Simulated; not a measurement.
# O4AsB, r2SCAN with spin-orbit coupling: a self-consistent calculation at fixed positions

Program: an electronic-structure code (development build), plane waves with its own PAW datasets. The cell is strained, with displaced atoms. It was generated, and needn't be a real material.

## Input

Lengths are in Å, energies in eV and positions fractional. Keys for the starting density, mixing and convergence are left out.

```yaml
crystal:
  lattice:
    - [0.110676, 4.500608, -0.034379]
    - [4.526571, 0.110676, -0.038111]
    - [2.347699, 2.33187, -3.433823]
  atoms:
    - { symbol: O, position: [0.394586, 0.287046, 0.746622] }
    - { symbol: O, position: [0.698888, 0.14618, 0.266944] }
    - { symbol: O, position: [0.852853, 0.987504, 0.730245] }
    - { symbol: O, position: [0.017094, 0.59042, 0.268994] }
    - { symbol: As, position: [0.989416, 0.994224, 0.000424] }
    - { symbol: B, position: [0.756725, 0.24458, 0.506371] }
kpoints:
  mp_grid: { grid: [5, 5, 5], shift: [0.5, 0.5, 0.0] }
magnetization:
  noncollinear: true
  spin_orbit: true
scf:
  occupations: { method: fermi_dirac, width: 0.0415 }
hamiltonian:
  pseudopotentials: { kind: paw_fr }
  xc: r2scan
basis:
  ecutwfc: 500
```

## Result

- Free energy: -7292.6047 eV per cell, -1215.4341 eV per atom (its zero depends on the PAW datasets)
- Energy extrapolated to zero smearing: -7292.6047 eV per cell
- Valence electrons: 42
- k-points at the start of the run: 63
- Spin: spinor wavefunctions, with every site's spin moment under 0.01 μB

Electrons near each atom are the smooth valence density's integral over a sphere (radii in Å: O 0.95, As 1.40, B 1.15). The spheres may overlap, only waves up to 11 Å⁻¹ are summed, and the values aren't ionic charges.

| Atom | Electrons |
|---|---|
| O 1 | 5.90 |
| O 2 | 5.88 |
| O 3 | 6.03 |
| O 4 | 5.98 |
| As 5 | 16.66 |
| B 6 | 5.09 |

Long-wave Fourier components of the smooth valence density, as its integral over the cell times exp(-iG·r), in electrons:

| h k l | d, Å | Re | Im |
|---|---|---|---|
| 0 1 1 | 3.793 | 13.8 | 6.98 |
| 1 0 1 | 3.775 | 13.4 | -6.01 |
| 0 1 0 | 3.736 | 13.6 | -6.85 |
| 1 0 0 | 3.724 | 13.4 | 7.28 |
| 0 0 1 | 3.397 | 7.38 | 0.05 |
| 1 1 1 | 3.269 | 7.38 | 1.28 |
| 1 -1 0 | 3.113 | 6.97 | 0.42 |
| 1 1 2 | 2.383 | 9.12 | -11.8 |
| 1 1 0 | 2.329 | 8.45 | 12.7 |
| 1 -1 -1 | 2.296 | 10.0 | -11.9 |
| 1 -1 1 | 2.294 | 8.21 | 11.8 |
| 0 2 1 | 2.261 | -0.53 | 0.97 |
| 2 0 1 | 2.248 | -1.09 | 0.02 |
| 0 1 2 | 2.038 | 5.68 | 2.43 |

This state isn't known to be the ground state.
